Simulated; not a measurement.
# Te6Rb2Hf2Cu2, r2SCAN +U: a self-consistent calculation at fixed positions

Program: an electronic-structure code (development build), plane waves with its own PAW datasets. The cell is a known structure type with other elements put in, then strained and with its atoms displaced. It was generated, and needn't be a real material.

## Input

Lengths are in Å, energies in eV and positions fractional. Keys for the starting density, mixing and convergence are left out.

```yaml
crystal:
  lattice:
    - [8.82417, 0.080008, -0.00361]
    - [0.037497, 4.156425, -0.001185]
    - [-3.907992, -0.038239, 9.947907]
  atoms:
    - { symbol: Te, position: [0.09501, 0.755559, 0.867437] }
    - { symbol: Te, position: [0.905537, 0.260819, 0.138866] }
    - { symbol: Rb, position: [0.743606, 0.259345, 0.708344] }
    - { symbol: Rb, position: [0.255234, 0.744991, 0.289585] }
    - { symbol: Te, position: [0.450604, 0.241827, 0.125774] }
    - { symbol: Te, position: [0.550222, 0.747917, 0.877284] }
    - { symbol: Hf, position: [0.689412, 0.741484, 0.166741] }
    - { symbol: Hf, position: [0.303015, 0.25399, 0.835855] }
    - { symbol: Te, position: [0.742073, 0.7359, 0.439004] }
    - { symbol: Te, position: [0.262042, 0.236184, 0.560713] }
    - { symbol: Cu, position: [0.071335, 0.757227, 0.603141] }
    - { symbol: Cu, position: [0.9252, 0.250495, 0.397031] }
kpoints:
  mp_grid: { grid: [3, 4, 2], shift: [0.5, 0.5, 0.0] }
magnetization:
  spin_polarized: false
scf:
  occupations: { method: fermi_dirac }
  lower_state_search: "off"
hamiltonian:
  pseudopotentials: { kind: paw }
  xc: r2scan
  hubbard:
    projectors: all-electron-ortho-atomic
    sites: [{ species: Cu, l: d, u: 2.53, j: 0.96 }]
basis:
  ecutwfc: 500
```

## Result

- Free energy: -93263.8336 eV per cell, -7771.9861 eV per atom (its zero depends on the PAW datasets)
- Energy extrapolated to zero smearing: -93263.8324 eV per cell
- Valence electrons: 204
- k-points at the start of the run: 12
- Spin: not polarised

Electrons near each atom are the smooth valence density's integral over a sphere (radii in Å: Te 1.40, Rb 1.40, Hf 1.40, Cu 1.40). The spheres may overlap, only waves up to 11 Å⁻¹ are summed, and the values aren't ionic charges.

| Atom | Electrons |
|---|---|
| Te 1 | 14.23 |
| Te 2 | 14.23 |
| Rb 3 | 7.48 |
| Rb 4 | 7.48 |
| Te 5 | 14.31 |
| Te 6 | 14.28 |
| Hf 7 | 23.84 |
| Hf 8 | 23.81 |
| Te 9 | 14.21 |
| Te 10 | 14.18 |
| Cu 11 | 18.30 |
| Cu 12 | 18.34 |

Eigenvalues of the Hubbard occupation matrices (for one spin):

- Cu 11 3d: 0.98 0.98 0.99 0.99 0.99
- Cu 12 3d: 0.98 0.98 0.99 0.99 0.99

Long-wave Fourier components of the smooth valence density, as its integral over the cell times exp(-iG·r), in electrons:

| h k l | d, Å | Re | Im |
|---|---|---|---|
| 0 0 1 | 9.946 | 4.87 | -0.85 |
| 1 0 0 | 8.211 | 9.68 | 0.01 |
| 1 0 -1 | 7.911 | -87.2 | -1.85 |
| 1 0 1 | 5.431 | 13.2 | -0.26 |
| 1 0 -2 | 5.175 | -4.24 | -1.59 |
| 0 0 2 | 4.973 | -7.82 | 0.35 |
| 2 0 -1 | 4.406 | -5.62 | -1.09 |
| 0 1 0 | 4.156 | -1.41 | 0.01 |
| 2 0 0 | 4.106 | -17.8 | -0.64 |
| 2 0 -2 | 3.956 | 23.2 | 2.54 |
| 0 1 -1 | 3.835 | -1.69 | -1.62 |
| 0 1 1 | 3.834 | -0.53 | 2.25 |
| 1 1 0 | 3.733 | -28.1 | -4.21 |
| 1 1 -1 | 3.704 | 20.3 | -0.24 |

This state isn't known to be the ground state.
